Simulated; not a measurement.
# Ce2Au2, r2SCAN +U: a self-consistent calculation at fixed positions

Program: an electronic-structure code (development build), plane waves with its own PAW datasets. The cell is a known structure type with other elements put in, at an estimated volume. It was generated, and needn't be a real material.

## Input

Lengths are in Å, energies in eV and positions fractional. Keys for the starting density, mixing and convergence are left out.

```yaml
crystal:
  lattice:
    - [4.0057514, 0.0, 0.0]
    - [2.0028757, -5.83716851, 0.0]
    - [0.0, 0.0, -4.75000086]
  atoms:
    - { symbol: Ce, position: [0.138, 0.724, 0.75] }
    - { symbol: Ce, position: [0.862, 0.276, 0.25] }
    - { symbol: Au, position: [0.4111, 0.1778, 0.75] }
    - { symbol: Au, position: [0.5889, 0.8222, 0.25] }
kpoints:
  mp_grid: { grid: [5, 3, 4], shift: [0.5, 0.0, 0.5] }
magnetization:
  spin_polarized: true
scf:
  occupations: { method: fermi_dirac }
hamiltonian:
  pseudopotentials: { kind: paw }
  xc: r2scan
  hubbard:
    projectors: all-electron-ortho-atomic
    sites: [{ species: Ce, l: f, u_eff: 4.69 }]
basis:
  ecutwfc: 500
```

## Result

- Free energy: -39508.9864 eV per cell, -9877.2466 eV per atom (its zero depends on the PAW datasets)
- Energy extrapolated to zero smearing: -39508.9315 eV per cell
- Valence electrons: 62
- k-points at the start of the run: 16
- Spin: collinear
- Total spin moment of the cell: about 2.3 μB

Electrons near each atom are the smooth valence density's integral over a sphere (radii in Å: Ce 1.40, Au 1.40). The spheres may overlap, only waves up to 11 Å⁻¹ are summed, and the values aren't ionic charges. The spin moments are the program's own, from other spheres that don't overlap.

| Atom | Electrons | Spin moment, μB |
|---|---|---|
| Ce 1 | 9.24 | 1.03 |
| Ce 2 | 9.24 | 1.03 |
| Au 3 | 17.91 | 0.01 |
| Au 4 | 17.91 | 0.01 |

Long-wave Fourier components of the smooth valence density, as its integral over the cell times exp(-iG·r), in electrons:

| h k l | d, Å | Re | Im |
|---|---|---|---|
| 0 1 0 | 5.837 | 11.6 | 0.00 |
| 1 0 0 | 3.789 | -15.5 | 0.00 |
| 1 1 0 | 3.789 | -15.5 | 0.00 |
| 0 1 1 | 3.684 | 12.7 | 0.00 |
| 0 1 -1 | 3.684 | -12.7 | 0.00 |
| 1 0 1 | 2.962 | 19.1 | 0.00 |
| 1 0 -1 | 2.962 | -19.1 | 0.00 |
| 1 1 1 | 2.962 | -19.1 | 0.00 |
| 1 1 -1 | 2.962 | 19.1 | 0.00 |
| 0 2 0 | 2.919 | -22.4 | 0.00 |
| 1 2 0 | 2.791 | -4.55 | 0.00 |
| 1 -1 0 | 2.791 | -4.54 | 0.00 |
| 0 2 1 | 2.487 | 17.0 | 0.00 |
| 0 2 -1 | 2.487 | -17.0 | 0.00 |

This state isn't known to be the ground state. An open f shell has many self-consistent states, and a run often ends in a higher one.
